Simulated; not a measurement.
# SeCl2Yb2, PBE: a self-consistent calculation at fixed positions

Program: an electronic-structure code (development build), plane waves with its own PAW datasets. The cell is a known structure type with other elements put in, then strained and with its atoms displaced. It was generated, and needn't be a real material.

## Input

Lengths are in Å, energies in eV and positions fractional. Keys for the starting density, mixing and convergence are left out.

```yaml
crystal:
  lattice:
    - [2.168171, 3.754867, 0.000562]
    - [-2.168471, 3.75504, -0.000257]
    - [0.001459, 0.000314, 7.7215]
  atoms:
    - { symbol: Se, position: [0.014058, 0.988962, 0.015855] }
    - { symbol: Cl, position: [0.340762, 0.348981, 0.622555] }
    - { symbol: Cl, position: [0.687083, 0.632021, 0.385186] }
    - { symbol: Yb, position: [0.364322, 0.295458, 0.307977] }
    - { symbol: Yb, position: [0.644884, 0.697251, 0.699881] }
kpoints:
  mp_grid: { grid: [5, 5, 3], shift: [0.0, 0.0, 0.5] }
magnetization:
  spin_polarized: false
scf:
  occupations: { method: fermi_dirac }
  lower_state_search: "off"
hamiltonian:
  pseudopotentials: { kind: paw }
  xc: pbe
basis:
  ecutwfc: 420
```

## Result

- Free energy: -35225.4566 eV per cell, -7045.0913 eV per atom (its zero depends on the PAW datasets)
- Energy extrapolated to zero smearing: -35225.4385 eV per cell
- Valence electrons: 78
- k-points at the start of the run: 38
- Spin: not polarised

Electrons near each atom are the smooth valence density's integral over a sphere (radii in Å: Se 1.40, Cl 1.28, Yb 1.40). The spheres may overlap, only waves up to 11 Å⁻¹ are summed, and the values aren't ionic charges.

| Atom | Electrons |
|---|---|
| Se 1 | 14.91 |
| Cl 2 | 6.49 |
| Cl 3 | 6.48 |
| Yb 4 | 22.22 |
| Yb 5 | 22.23 |

Long-wave Fourier components of the smooth valence density, as its integral over the cell times exp(-iG·r), in electrons:

| h k l | d, Å | Re | Im |
|---|---|---|---|
| 0 0 1 | 7.721 | -8.89 | -0.94 |
| 0 0 2 | 3.861 | -15.7 | -1.12 |
| 0 1 0 | 3.756 | -4.53 | 0.26 |
| 1 0 0 | 3.755 | -15.3 | -0.05 |
| 1 1 0 | 3.755 | -11.2 | -0.01 |
| 0 1 -1 | 3.378 | 46.2 | 3.60 |
| 1 0 1 | 3.378 | 1.17 | -2.11 |
| 1 1 1 | 3.377 | 43.2 | -2.29 |
| 0 1 1 | 3.377 | -8.16 | -0.02 |
| 1 1 -1 | 3.377 | -2.26 | 0.53 |
| 1 0 -1 | 3.377 | 42.8 | 0.13 |
| 1 0 2 | 2.692 | 34.4 | -4.46 |
| 0 1 -2 | 2.692 | 2.59 | 2.30 |
| 1 1 2 | 2.692 | 11.6 | -2.38 |

This state isn't known to be the ground state.
